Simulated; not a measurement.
# Sr2NiMoO6, PBE with spin-orbit coupling: a self-consistent calculation at fixed positions

Program: an electronic-structure code (development build), plane waves with its own PAW datasets. The cell is a known structure type with other elements put in, then strained and with its atoms displaced. It was generated, and needn't be a real material.

## Input

Lengths are in Å, energies in eV and positions fractional. Keys for the starting density, mixing and convergence are left out.

```yaml
crystal:
  lattice:
    - [-0.037863, 3.923312, 3.923425]
    - [3.919305, -0.052182, 3.937744]
    - [3.906627, 3.924952, -0.039503]
  atoms:
    - { symbol: Sr, position: [0.275871, 0.293108, 0.187339] }
    - { symbol: Sr, position: [0.790829, 0.73333, 0.787297] }
    - { symbol: Ni, position: [0.01806, 0.00154, 0.963527] }
    - { symbol: Mo, position: [0.450671, 0.527897, 0.46241] }
    - { symbol: O, position: [0.761704, 0.242925, 0.27606] }
    - { symbol: O, position: [0.241664, 0.749814, 0.243828] }
    - { symbol: O, position: [0.235137, 0.729351, 0.722163] }
    - { symbol: O, position: [0.695039, 0.272104, 0.753716] }
    - { symbol: O, position: [0.26263, 0.214404, 0.736696] }
    - { symbol: O, position: [0.724016, 0.672827, 0.282325] }
kpoints:
  mp_grid: { grid: [4, 4, 4], shift: [0.0, 0.5, 0.5] }
magnetization:
  noncollinear: true
  spin_orbit: true
scf:
  occupations: { method: fermi_dirac, width: 0.014 }
hamiltonian:
  pseudopotentials: { kind: paw_fr }
  xc: pbe
basis:
  ecutwfc: 420
```

## Result

- Free energy: -21294.6052 eV per cell, -2129.4605 eV per atom (its zero depends on the PAW datasets)
- Energy extrapolated to zero smearing: -21294.6019 eV per cell
- Valence electrons: 88
- k-points at the start of the run: 32
- Spin: spinor wavefunctions, with every site's spin moment under 0.01 μB

Electrons near each atom are the smooth valence density's integral over a sphere (radii in Å: Sr 1.40, Ni 1.38, Mo 1.40, O 0.95). The spheres may overlap, only waves up to 11 Å⁻¹ are summed, and the values aren't ionic charges.

| Atom | Electrons |
|---|---|
| Sr 1 | 8.11 |
| Sr 2 | 8.16 |
| Ni 3 | 17.94 |
| Mo 4 | 14.89 |
| O 5 | 5.69 |
| O 6 | 5.91 |
| O 7 | 5.83 |
| O 8 | 5.65 |
| O 9 | 5.73 |
| O 10 | 5.88 |

Long-wave Fourier components of the smooth valence density, as its integral over the cell times exp(-iG·r), in electrons:

| h k l | d, Å | Re | Im |
|---|---|---|---|
| 0 1 0 | 4.585 | 0.43 | 1.13 |
| 0 0 1 | 4.565 | 6.39 | 1.72 |
| 1 0 0 | 4.563 | 4.39 | -5.21 |
| 1 1 1 | 4.504 | -1.00 | -2.27 |
| 1 1 0 | 3.950 | 23.8 | 1.45 |
| 1 0 1 | 3.950 | 21.9 | 6.02 |
| 0 1 1 | 3.932 | 21.9 | 5.30 |
| 0 1 -1 | 2.812 | 18.9 | -9.19 |
| 1 -1 0 | 2.805 | 18.9 | -3.29 |
| 1 0 -1 | 2.796 | 18.5 | -5.46 |
| 1 2 1 | 2.777 | 22.0 | -6.16 |
| 2 1 1 | 2.774 | 18.1 | -4.05 |
| 1 1 2 | 2.769 | 17.4 | 7.52 |
| 1 -1 1 | 2.397 | 13.0 | -2.00 |

A later search on this cell and these settings reached a state 66 meV per atom lower, so the state above isn't the ground state.
